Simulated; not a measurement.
# Sc2Fe2O6, r2SCAN: a self-consistent calculation at fixed positions

Program: an electronic-structure code (development build), plane waves with its own PAW datasets. The cell is strained, with displaced atoms. It was generated, and needn't be a real material.

## Input

Lengths are in Å, energies in eV and positions fractional. Keys for the starting density, mixing and convergence are left out.

```yaml
crystal:
  lattice:
    - [2.467561, 4.346506, 0.059324]
    - [-2.618464, 4.433631, 0.038283]
    - [0.06911, -2.876335, 4.357222]
  atoms:
    - { symbol: Sc, position: [0.225983, 0.182422, 0.676967] }
    - { symbol: Sc, position: [0.725902, 0.711825, 0.157803] }
    - { symbol: Fe, position: [0.999556, 0.03727, 0.034496] }
    - { symbol: Fe, position: [0.503069, 0.503648, 0.502176] }
    - { symbol: O, position: [0.131605, 0.403103, 0.325848] }
    - { symbol: O, position: [0.836261, 0.106783, 0.300742] }
    - { symbol: O, position: [0.406087, 0.805925, 0.295767] }
    - { symbol: O, position: [0.301498, 0.877616, 0.80513] }
    - { symbol: O, position: [0.907373, 0.611375, 0.800317] }
    - { symbol: O, position: [0.632435, 0.257443, 0.774707] }
kpoints:
  mp_grid: { grid: [4, 4, 4], shift: [0.5, 0.0, 0.0] }
magnetization:
  spin_polarized: false
scf:
  occupations: { method: gaussian, width: 0.0216 }
  lower_state_search: "off"
hamiltonian:
  pseudopotentials: { kind: paw }
  xc: r2scan
basis:
  ecutwfc: 500
```

## Result

- Free energy: -16671.2287 eV per cell, -1667.1229 eV per atom (its zero depends on the PAW datasets)
- Energy extrapolated to zero smearing: -16671.2263 eV per cell
- Valence electrons: 90
- k-points at the start of the run: 32
- Spin: not polarised

Electrons near each atom are the smooth valence density's integral over a sphere (radii in Å: Sc 1.40, Fe 1.40, O 0.95). The spheres may overlap, only waves up to 11 Å⁻¹ are summed, and the values aren't ionic charges.

| Atom | Electrons |
|---|---|
| Sc 1 | 10.65 |
| Sc 2 | 10.53 |
| Fe 3 | 16.92 |
| Fe 4 | 16.30 |
| O 5 | 5.79 |
| O 6 | 5.86 |
| O 7 | 5.84 |
| O 8 | 5.89 |
| O 9 | 5.75 |
| O 10 | 5.76 |

Long-wave Fourier components of the smooth valence density, as the integral over the cell of the density times exp(-iG·r), in electrons:

| h k l | d, Å | Re | Im |
|---|---|---|---|
| 0 0 1 | 4.389 | -0.81 | -1.69 |
| 0 1 0 | 4.234 | 2.10 | -1.77 |
| 1 0 0 | 4.140 | 1.09 | -0.23 |
| 1 1 -1 | 4.134 | -0.57 | -0.11 |
| 1 1 0 | 3.690 | 13.7 | -13.0 |
| 0 1 -1 | 3.689 | 13.3 | 6.99 |
| 1 0 -1 | 3.589 | 13.7 | 11.1 |
| 0 1 1 | 2.654 | 25.6 | 3.77 |
| 1 0 1 | 2.646 | 25.8 | 3.38 |
| 1 1 -2 | 2.605 | 25.3 | -1.48 |
| 1 2 -1 | 2.574 | 21.9 | 0.17 |
| 1 -1 0 | 2.542 | 18.9 | 2.28 |
| 2 1 -1 | 2.498 | 18.3 | 3.49 |
| 1 1 1 | 2.281 | -1.61 | -3.82 |

This state isn't known to be the ground state. Spin polarisation was switched off, and a magnetic state may lie much lower.
